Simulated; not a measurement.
# O4Ba2Zr, r2SCAN: a self-consistent calculation at fixed positions

Program: an electronic-structure code (development build), plane waves with its own PAW datasets. The cell matches entry 1534861 of the Crystallography Open Database, at 0.993 times its volume per atom.

## Input

Lengths are in Å, energies in eV and positions fractional. Keys for the starting density, mixing and convergence are left out.

```yaml
crystal:
  lattice:
    - [-2.09704651, 2.09704651, 6.77668472]
    - [2.09704651, -2.09704651, 6.77668472]
    - [2.09704651, 2.09704651, -6.77668472]
  atoms:
    - { symbol: O, position: [0.172, 0.172, 0.0] }
    - { symbol: O, position: [0.828, 0.828, 0.0] }
    - { symbol: Ba, position: [0.3524, 0.3524, 0.0] }
    - { symbol: Ba, position: [0.6476, 0.6476, 0.0] }
    - { symbol: Zr, position: [0.0, 0.0, 0.0] }
    - { symbol: O, position: [0.5, 0.0, 0.5] }
    - { symbol: O, position: [0.0, 0.5, 0.5] }
kpoints:
  mp_grid: { grid: [5, 5, 6], shift: [0.5, 0.5, 0.0] }
magnetization:
  spin_polarized: false
scf:
  occupations: { method: fermi_dirac }
  lower_state_search: "off"
hamiltonian:
  pseudopotentials: { kind: paw }
  xc: r2scan
basis:
  ecutwfc: 500
```

## Result

- Free energy: -18410.9798 eV per cell, -2630.1400 eV per atom (its zero depends on the PAW datasets)
- Energy extrapolated to zero smearing: -18410.9798 eV per cell
- Valence electrons: 56
- k-points at the start of the run: 48
- Spin: not polarised

Electrons near each atom are the smooth valence density's integral over a sphere (radii in Å: O 0.95, Ba 1.40, Zr 1.40). The spheres may overlap, only waves up to 11 Å⁻¹ are summed, and the values aren't ionic charges.

| Atom | Electrons |
|---|---|
| O 1 | 5.63 |
| O 2 | 5.63 |
| Ba 3 | 7.41 |
| Ba 4 | 7.41 |
| Zr 5 | 10.17 |
| O 6 | 5.77 |
| O 7 | 5.77 |

Long-wave Fourier components of the smooth valence density, as its integral over the cell times exp(-iG·r), in electrons:

| h k l | d, Å | Re | Im |
|---|---|---|---|
| 1 1 -1 | 6.777 | 10.7 | 0.00 |
| 0 1 0 | 4.007 | 6.26 | 0.00 |
| 0 1 -1 | 4.007 | 6.26 | 0.00 |
| 1 0 0 | 4.007 | 6.26 | 0.00 |
| 1 0 -1 | 4.007 | 6.26 | 0.00 |
| 2 2 -2 | 3.388 | 5.47 | 0.00 |
| 1 2 -2 | 3.074 | 3.38 | 0.00 |
| 1 2 -1 | 3.074 | 3.38 | 0.00 |
| 2 1 -2 | 3.074 | 3.38 | 0.00 |
| 2 1 -1 | 3.074 | 3.38 | 0.00 |
| 0 0 1 | 2.966 | 12.6 | 0.00 |
| 1 -1 0 | 2.966 | 12.6 | 0.00 |
| 0 2 -1 | 2.717 | -9.70 | 0.00 |
| 1 1 0 | 2.717 | -9.70 | 0.00 |

This state isn't known to be the ground state.
